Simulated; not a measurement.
# SO2La2, PBE: a self-consistent calculation at fixed positions

Program: an electronic-structure code (development build), plane waves with its own PAW datasets. The cell is a known structure type with other elements put in, then strained and with its atoms displaced. It was generated, and needn't be a real material.

## Input

Lengths are in Å, energies in eV and positions fractional. Keys for the starting density, mixing and convergence are left out.

```yaml
crystal:
  lattice:
    - [2.018703, 3.452437, -0.056639]
    - [-1.957613, 3.417167, -0.002188]
    - [-0.096958, -0.060478, 6.899865]
  atoms:
    - { symbol: S, position: [0.004397, 0.991123, 0.988013] }
    - { symbol: O, position: [0.351291, 0.360303, 0.616105] }
    - { symbol: O, position: [0.653003, 0.650802, 0.392087] }
    - { symbol: La, position: [0.308933, 0.343442, 0.290805] }
    - { symbol: La, position: [0.672134, 0.639029, 0.712112] }
kpoints:
  mp_grid: { grid: [5, 5, 3], shift: [0.0, 0.5, 0.5] }
magnetization:
  spin_polarized: false
scf:
  occupations: { method: gaussian, width: 0.0121 }
  lower_state_search: "off"
hamiltonian:
  pseudopotentials: { kind: paw }
  xc: pbe
basis:
  ecutwfc: 420
```

## Result

- Free energy: -14547.2868 eV per cell, -2909.4574 eV per atom (its zero depends on the PAW datasets)
- Energy extrapolated to zero smearing: -14547.2868 eV per cell
- Valence electrons: 40
- k-points at the start of the run: 38
- Spin: not polarised

Electrons near each atom are the smooth valence density's integral over a sphere (radii in Å: S 1.32, O 0.95, La 1.40). The spheres may overlap, only waves up to 11 Å⁻¹ are summed, and the values aren't ionic charges.

| Atom | Electrons |
|---|---|
| S 1 | 5.41 |
| O 2 | 5.76 |
| O 3 | 5.75 |
| La 4 | 8.34 |
| La 5 | 8.45 |

Long-wave Fourier components of the smooth valence density, as the integral over the cell of the density times exp(-iG·r), in electrons:

| h k l | d, Å | Re | Im |
|---|---|---|---|
| 0 0 1 | 6.897 | -7.78 | 0.70 |
| 1 0 0 | 3.466 | -6.71 | -0.25 |
| 0 0 2 | 3.449 | -3.89 | 0.56 |
| 1 1 0 | 3.434 | -4.33 | -0.33 |
| 0 1 0 | 3.414 | -8.74 | 0.09 |
| 1 0 -1 | 3.139 | 10.8 | 0.28 |
| 1 1 -1 | 3.095 | 4.50 | -1.09 |
| 0 1 1 | 3.079 | 6.59 | -0.44 |
| 1 0 1 | 3.058 | 5.28 | -0.55 |
| 1 1 1 | 3.054 | 7.18 | 1.40 |
| 0 1 -1 | 3.042 | 10.1 | 0.44 |
| 1 0 -2 | 2.486 | 6.92 | -0.14 |
| 1 1 -2 | 2.454 | -1.51 | 0.39 |
| 0 1 2 | 2.445 | -0.26 | 1.09 |

This state isn't known to be the ground state.
